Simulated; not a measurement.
# NbBi2O4Br, r2SCAN with spin-orbit coupling: a self-consistent calculation at fixed positions

Program: an electronic-structure code (development build), plane waves with its own PAW datasets. The cell is a known structure type with other elements put in, then strained and with its atoms displaced. It was generated, and needn't be a real material.

## Input

Lengths are in Å, energies in eV and positions fractional. Keys for the starting density, mixing and convergence are left out.

```yaml
crystal:
  lattice:
    - [3.741787, -0.005297, -0.0168]
    - [-0.005297, 3.98449, 0.067685]
    - [-0.039434, 0.158876, 8.927821]
  atoms:
    - { symbol: Nb, position: [0.983141, 0.969157, 0.008965] }
    - { symbol: Bi, position: [0.501587, 0.495894, 0.725428] }
    - { symbol: Bi, position: [0.522444, 0.547816, 0.26385] }
    - { symbol: O, position: [0.481105, 0.975243, 0.849945] }
    - { symbol: O, position: [0.01104, 0.54338, 0.844869] }
    - { symbol: O, position: [0.500574, 0.015377, 0.171555] }
    - { symbol: O, position: [0.017542, 0.506782, 0.158291] }
    - { symbol: Br, position: [0.01616, 0.999522, 0.501765] }
kpoints:
  mp_grid: { grid: [5, 5, 2], shift: [0.5, 0.0, 0.5] }
magnetization:
  noncollinear: true
  spin_orbit: true
scf:
  occupations: { method: fermi_dirac, width: 0.0659 }
hamiltonian:
  pseudopotentials: { kind: paw_fr }
  xc: r2scan
basis:
  ecutwfc: 500
```

## Result

- Free energy: -34375.9505 eV per cell, -4296.9938 eV per atom (its zero depends on the PAW datasets)
- Energy extrapolated to zero smearing: -34375.9085 eV per cell
- Valence electrons: 74
- k-points at the start of the run: 25
- Spin: spinor wavefunctions, with every site's spin moment under 0.01 μB

Electrons near each atom are the smooth valence density's integral over a sphere (radii in Å: Nb 1.40, Bi 1.40, O 0.95, Br 1.40). The spheres may overlap, only waves up to 11 Å⁻¹ are summed, and the values aren't ionic charges.

| Atom | Electrons |
|---|---|
| Nb 1 | 10.94 |
| Bi 2 | 12.79 |
| Bi 3 | 13.05 |
| O 4 | 5.67 |
| O 5 | 5.71 |
| O 6 | 5.76 |
| O 7 | 5.78 |
| Br 8 | 6.12 |

Long-wave Fourier components of the smooth valence density, as its integral over the cell times exp(-iG·r), in electrons:

| h k l | d, Å | Re | Im |
|---|---|---|---|
| 0 0 1 | 8.924 | 14.7 | -1.17 |
| 0 0 2 | 4.462 | -15.5 | -1.78 |
| 0 1 0 | 3.983 | -6.69 | 6.25 |
| 1 0 0 | 3.742 | -6.92 | 0.42 |
| 0 1 1 | 3.685 | 7.19 | 1.56 |
| 0 1 -1 | 3.591 | 4.98 | 3.32 |
| 1 0 -1 | 3.462 | 4.92 | 0.27 |
| 1 0 1 | 3.440 | 7.95 | 0.19 |
| 0 1 2 | 3.024 | 21.7 | -0.43 |
| 0 0 3 | 2.974 | -8.12 | 1.60 |
| 0 1 -2 | 2.921 | 25.3 | -2.03 |
| 1 0 -2 | 2.880 | 23.6 | -0.05 |
| 1 0 2 | 2.855 | 23.8 | -0.44 |
| 1 -1 0 | 2.730 | 5.64 | -0.80 |

A later search on this cell and these settings reached a lower state, so the state above isn't the ground state.
